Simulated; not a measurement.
# W2Mg2, PBE +U with spin-orbit coupling: a self-consistent calculation at fixed positions

Program: an electronic-structure code (development build), plane waves with its own PAW datasets. The cell is strained, with displaced atoms. It was generated, and needn't be a real material.

## Input

Lengths are in Å, energies in eV and positions fractional. Keys for the starting density, mixing and convergence are left out.

```yaml
crystal:
  lattice:
    - [4.916484, 0.005153, 0.038365]
    - [0.006232, 5.552724, 0.063723]
    - [0.070104, 0.055422, 4.843693]
  atoms:
    - { symbol: W, position: [0.020448, 0.164384, 0.249525] }
    - { symbol: W, position: [3.6e-05, 0.810416, 0.73053] }
    - { symbol: Mg, position: [0.496989, 0.69499, 0.249627] }
    - { symbol: Mg, position: [0.510548, 0.330228, 0.775046] }
kpoints:
  mp_grid: { grid: [4, 3, 4], shift: [0.0, 0.0, 0.0] }
magnetization:
  noncollinear: true
  spin_orbit: true
scf:
  occupations: { method: fermi_dirac }
hamiltonian:
  pseudopotentials: { kind: paw_fr }
  xc: pbe
  hubbard:
    projectors: all-electron-ortho-atomic
    sites: [{ species: W, l: d, u_eff: 3.56 }]
basis:
  ecutwfc: 420
```

## Result

- Free energy: -24650.7556 eV per cell, -6162.6889 eV per atom (its zero depends on the PAW datasets)
- Energy extrapolated to zero smearing: -24650.7049 eV per cell
- Valence electrons: 48
- k-points at the start of the run: 26
- Spin: spinor wavefunctions, with every site's spin moment under 0.01 μB

Electrons near each atom are the smooth valence density's integral over a sphere (radii in Å: W 1.40, Mg 1.40). The spheres may overlap, only waves up to 11 Å⁻¹ are summed, and the values aren't ionic charges.

| Atom | Electrons |
|---|---|
| W 1 | 11.80 |
| W 2 | 11.82 |
| Mg 3 | 8.67 |
| Mg 4 | 8.66 |

Eigenvalues of the Hubbard occupation matrices (spin and orbital together):

- W 1 5d: 0.10 0.10 0.16 0.16 0.28 0.28 0.89 0.89 0.93 0.93
- W 2 5d: 0.10 0.10 0.16 0.16 0.31 0.31 0.89 0.89 0.92 0.92

Long-wave Fourier components of the smooth valence density, as its integral over the cell times exp(-iG·r), in electrons:

| h k l | d, Å | Re | Im |
|---|---|---|---|
| 0 1 0 | 5.552 | 2.90 | 1.39 |
| 1 0 0 | 4.915 | 4.48 | -0.98 |
| 0 0 1 | 4.842 | 0.06 | -0.18 |
| 0 1 1 | 3.691 | -2.88 | -4.43 |
| 1 1 0 | 3.683 | 13.7 | -0.61 |
| 1 -1 0 | 3.677 | 14.5 | -0.96 |
| 0 1 -1 | 3.608 | 0.70 | 0.26 |
| 1 0 1 | 3.489 | -3.93 | 0.19 |
| 1 0 -1 | 3.412 | -0.50 | -0.04 |
| 1 1 1 | 2.978 | -25.2 | 1.10 |
| 1 -1 1 | 2.930 | 24.9 | -1.23 |
| 1 -1 -1 | 2.926 | -24.5 | 0.91 |
| 1 1 -1 | 2.888 | 25.1 | -0.90 |
| 0 2 0 | 2.776 | -16.6 | 0.16 |

A later search on this cell and these settings reached a state 790 meV per atom lower, so the state above isn't the ground state.
